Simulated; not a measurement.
# ZrBr4, r2SCAN: a self-consistent calculation at fixed positions

Program: an electronic-structure code (development build), plane waves with its own PAW datasets. The system is an isolated atom, molecule or cluster in a periodic box.

## Input

Lengths are in Å, energies in eV and positions fractional. Keys for the starting density, mixing and convergence are left out.

```yaml
crystal:
  lattice:
    - [11.260536, 0.0, 0.0]
    - [0.0, 11.316617, 0.0]
    - [0.0, 0.0, 11.493937]
  atoms:
    - { symbol: Zr, position: [0.487201161, 0.475109041, 0.528328076] }
    - { symbol: Br, position: [0.583639822, 0.68470467, 0.623909093] }
    - { symbol: Br, position: [0.683134385, 0.31529533, 0.483781921] }
    - { symbol: Br, position: [0.36156977, 0.523707342, 0.310431191] }
    - { symbol: Br, position: [0.316865615, 0.36156071, 0.689568809] }
kpoints:
  mp_grid: { grid: [1, 1, 1], shift: [0.0, 0.0, 0.0] }
magnetization:
  spin_polarized: false
scf:
  occupations: { method: fermi_dirac }
  lower_state_search: "off"
hamiltonian:
  pseudopotentials: { kind: paw }
  xc: r2scan
basis:
  ecutwfc: 500
```

## Result

- Free energy: -15370.4810 eV per cell, -3074.0962 eV per atom (its zero depends on the PAW datasets)
- Energy extrapolated to zero smearing: -15370.4810 eV per cell
- Valence electrons: 40
- k-points at the start of the run: 1
- Spin: not polarised

Electrons near each atom are the smooth valence density's integral over a sphere (radii in Å: Zr 1.40, Br 1.40). The spheres may overlap, only waves up to 11 Å⁻¹ are summed, and the values aren't ionic charges.

| Atom | Electrons |
|---|---|
| Zr 1 | 9.39 |
| Br 2 | 5.96 |
| Br 3 | 5.95 |
| Br 4 | 5.95 |
| Br 5 | 5.94 |

Long-wave Fourier components of the smooth valence density, as its integral over the cell times exp(-iG·r), in electrons:

| h k l | d, Å | Re | Im |
|---|---|---|---|
| 0 0 1 | 11.494 | -27.0 | 5.91 |
| 0 1 0 | 11.317 | -26.9 | -5.81 |
| 1 0 0 | 11.261 | -26.3 | -2.64 |
| 0 1 1 | 8.064 | 19.0 | 3.33 |
| 0 1 -1 | 8.064 | 17.0 | 5.91 |
| 1 0 1 | 8.044 | 18.2 | -7.12 |
| 1 0 -1 | 8.044 | 19.4 | 0.76 |
| 1 1 0 | 7.982 | 17.4 | 6.00 |
| 1 -1 0 | 7.982 | 20.2 | 5.31 |
| 1 1 1 | 6.556 | -12.8 | -7.39 |
| 1 1 -1 | 6.556 | -17.5 | 4.35 |
| 1 -1 1 | 6.556 | -11.6 | 7.86 |
| 1 -1 -1 | 6.556 | -12.4 | -7.65 |
| 0 0 2 | 5.747 | 5.99 | -7.57 |

This state isn't known to be the ground state.
